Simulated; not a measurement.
# Ge6La2Co2, PBE: a self-consistent calculation at fixed positions

Program: an electronic-structure code (development build), plane waves with its own PAW datasets. The cell is disordered. It was generated, and needn't be a real material.

## Input

Lengths are in Å, energies in eV and positions fractional. Keys for the starting density, mixing and convergence are left out.

```yaml
crystal:
  lattice:
    - [5.463902, -0.692143, -0.24584]
    - [-0.319602, 5.756265, -0.515043]
    - [0.664305, 0.485407, 6.175187]
  atoms:
    - { symbol: Ge, position: [0.798556, 0.016745, 0.650976] }
    - { symbol: Ge, position: [0.586449, 0.342369, 0.651323] }
    - { symbol: La, position: [0.238256, 0.048945, 0.35644] }
    - { symbol: La, position: [0.786734, 0.253735, 0.073887] }
    - { symbol: Ge, position: [0.940738, 0.650067, 0.592711] }
    - { symbol: Ge, position: [0.54252, 0.698009, 0.468946] }
    - { symbol: Ge, position: [0.183014, 0.034229, 0.832443] }
    - { symbol: Ge, position: [0.207648, 0.453091, 0.783312] }
    - { symbol: Co, position: [0.88446, 0.768592, 0.061703] }
    - { symbol: Co, position: [0.430333, 0.60971, 0.097977] }
kpoints:
  mp_grid: { grid: [4, 3, 3], shift: [0.5, 0.5, 0.5] }
magnetization:
  spin_polarized: false
scf:
  occupations: { method: fermi_dirac }
  lower_state_search: "off"
hamiltonian:
  pseudopotentials: { kind: paw }
  xc: pbe
basis:
  ecutwfc: 420
```

## Result

- Free energy: -48518.6315 eV per cell, -4851.8631 eV per atom (its zero depends on the PAW datasets)
- Energy extrapolated to zero smearing: -48518.4810 eV per cell
- Valence electrons: 140
- k-points at the start of the run: 18
- Spin: not polarised

Electrons near each atom are the smooth valence density's integral over a sphere (radii in Å: Ge 1.40, La 1.40, Co 1.39). The spheres may overlap, only waves up to 11 Å⁻¹ are summed, and the values aren't ionic charges.

| Atom | Electrons |
|---|---|
| Ge 1 | 13.35 |
| Ge 2 | 13.36 |
| La 3 | 8.38 |
| La 4 | 8.34 |
| Ge 5 | 13.26 |
| Ge 6 | 13.17 |
| Ge 7 | 13.16 |
| Ge 8 | 13.25 |
| Co 9 | 16.48 |
| Co 10 | 16.41 |

Long-wave Fourier components of the smooth valence density, as the integral over the cell of the density times exp(-iG·r), in electrons:

| h k l | d, Å | Re | Im |
|---|---|---|---|
| 0 0 1 | 6.221 | 1.06 | 22.9 |
| 0 1 0 | 5.698 | -8.14 | 18.8 |
| 1 0 0 | 5.421 | 0.95 | 6.18 |
| 1 -1 0 | 4.323 | 26.6 | -0.80 |
| 0 1 -1 | 4.218 | -19.7 | 1.10 |
| 1 0 1 | 4.191 | 11.1 | 2.01 |
| 0 1 1 | 4.186 | 15.5 | 3.93 |
| 1 0 -1 | 3.990 | 6.26 | -22.2 |
| 1 -1 1 | 3.628 | 11.5 | 2.44 |
| 1 1 0 | 3.623 | 11.5 | 9.46 |
| 1 -1 -1 | 3.477 | 1.82 | 5.00 |
| 1 1 1 | 3.170 | -10.6 | -0.04 |
| 0 0 2 | 3.111 | 7.77 | -31.8 |
| 1 1 -1 | 3.093 | 23.2 | 6.23 |

This state isn't known to be the ground state. Spin polarisation was switched off, and a magnetic state may lie much lower.
